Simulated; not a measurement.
# Sn2P2Zn2, a composed functional: a self-consistent calculation at fixed positions

Program: an electronic-structure code (development build), plane waves with its own PAW datasets. The cell is a known structure type with other elements put in, at an estimated volume, with no exact symmetry. It was generated, and needn't be a real material.

## Input

Lengths are in Å, energies in eV and positions fractional. Keys for the starting density, mixing and convergence are left out.

```yaml
crystal:
  lattice:
    - [2.13169721, 3.60096284, -0.04266863]
    - [-2.15887004, 3.61665124, -0.01040109]
    - [-0.06759152, -0.064182, 8.83531864]
  atoms:
    - { symbol: Sn, position: [0.344379, 0.341324, 0.258729] }
    - { symbol: Sn, position: [0.621771, 0.706486, 0.750948] }
    - { symbol: P, position: [0.018305, 0.98083, 0.999393] }
    - { symbol: P, position: [0.010207, 0.008302, 0.496292] }
    - { symbol: Zn, position: [0.296561, 0.354224, 0.74873] }
    - { symbol: Zn, position: [0.641292, 0.713982, 0.255575] }
kpoints:
  mp_grid: { grid: [5, 5, 2], shift: [0.5, 0.0, 0.0] }
magnetization:
  spin_polarized: false
scf:
  occupations: { method: fermi_dirac }
  lower_state_search: "off"
hamiltonian:
  pseudopotentials: { kind: paw }
  xc: { exchange: { slater: 0.11, b88: 0.89 }, correlation: pbe }
basis:
  ecutwfc: 420
```

## Result

- Free energy: -20173.2864 eV per cell, -3362.2144 eV per atom (its zero depends on the PAW datasets)
- Energy extrapolated to zero smearing: -20173.2252 eV per cell
- Valence electrons: 62
- k-points at the start of the run: 26
- Spin: not polarised

Electrons near each atom are the smooth valence density's integral over a sphere (radii in Å: Sn 1.40, P 1.39, Zn 1.40). The spheres may overlap, only waves up to 11 Å⁻¹ are summed, and the values aren't ionic charges.

| Atom | Electrons |
|---|---|
| Sn 1 | 12.34 |
| Sn 2 | 12.34 |
| P 3 | 3.94 |
| P 4 | 3.97 |
| Zn 5 | 11.44 |
| Zn 6 | 11.46 |

Long-wave Fourier components of the smooth valence density, as its integral over the cell times exp(-iG·r), in electrons:

| h k l | d, Å | Re | Im |
|---|---|---|---|
| 0 0 1 | 8.834 | -1.11 | -0.06 |
| 0 0 2 | 4.417 | -34.6 | 1.98 |
| 0 1 0 | 3.700 | -10.5 | 3.02 |
| 1 0 0 | 3.675 | -15.7 | -3.43 |
| 1 1 0 | 3.608 | -14.3 | 0.29 |
| 0 1 1 | 3.420 | 0.04 | -0.47 |
| 1 0 -1 | 3.418 | -1.44 | -1.41 |
| 0 1 -1 | 3.406 | 0.64 | 1.65 |
| 1 0 1 | 3.369 | 2.35 | 1.72 |
| 1 1 -1 | 3.358 | -1.28 | 0.44 |
| 1 1 1 | 3.323 | 2.04 | -0.52 |
| 0 0 3 | 2.945 | 2.25 | -0.26 |
| 1 0 -2 | 2.854 | 20.3 | 3.04 |
| 0 1 2 | 2.844 | 15.9 | -2.79 |

This state isn't known to be the ground state.
